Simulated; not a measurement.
# Sr, a composed functional: a self-consistent calculation at fixed positions

Program: an electronic-structure code (development build), plane waves with its own PAW datasets. The cell is a known structure type with other elements put in, then strained and with its atoms displaced. It was generated, and needn't be a real material.

## Input

Lengths are in Å, energies in eV and positions fractional. Keys for the starting density, mixing and convergence are left out.

```yaml
crystal:
  lattice:
    - [-2.253179, 2.223716, 2.236063]
    - [2.264314, -2.229995, 2.253477]
    - [2.277412, 2.254228, -2.242342]
  atoms:
    - { symbol: Sr, position: [0.002578, 0.960196, 0.949966] }
kpoints:
  mp_grid: { grid: [3, 3, 3], shift: [0, 0, 0] }
magnetization:
  spin_polarized: false
scf:
  occupations: { method: fermi_dirac }
hamiltonian:
  pseudopotentials: { kind: paw }
  xc:
    exchange: pbe
    correlation: pbe
    exx: { coeff: 0.472, omega: 0.223 }
basis:
  ecutwfc: 420
```

## Result

The hybrid ran on the mesh above. Its free energy and density were then corrected to a 6×6×6 mesh, by adding the change that a PBE run showed between the two meshes.

- Free energy: -3548.8913 eV per cell, -3548.8913 eV per atom (its zero depends on the PAW datasets)
- Valence electrons: 10
- k-points at the start of the run: 14
- Spin: not polarised

Electrons near each atom are the smooth valence density's integral over a sphere (radii in Å: Sr 1.40). The spheres may overlap, only waves up to 11 Å⁻¹ are summed, and the values aren't ionic charges.

| Atom | Electrons |
|---|---|
| Sr 1 | 7.98 |

Long-wave Fourier components of the smooth valence density, as its integral over the cell times exp(-iG·r), in electrons:

| h k l | d, Å | Re | Im |
|---|---|---|---|
| 0 0 1 | 3.206 | 4.57 | 1.48 |
| 0 1 0 | 3.201 | 4.65 | 1.19 |
| 1 0 -1 | 3.185 | 4.54 | -1.56 |
| 0 1 -1 | 3.175 | 4.94 | -0.32 |
| 1 -1 0 | 3.171 | 4.64 | -1.26 |
| 1 0 0 | 3.166 | 4.93 | -0.08 |
| 1 -1 -1 | 2.271 | 2.69 | -1.77 |
| 1 1 -1 | 2.245 | 3.05 | -0.25 |
| 1 -1 1 | 2.239 | 3.04 | 0.15 |
| 0 1 1 | 1.855 | 1.62 | 1.03 |
| 1 0 -2 | 1.851 | 1.52 | -1.15 |
| 1 -2 0 | 1.843 | 1.64 | -0.93 |
| 1 1 0 | 1.840 | 1.82 | 0.43 |
| 0 1 -2 | 1.840 | 1.73 | -0.69 |

This state isn't known to be the ground state.
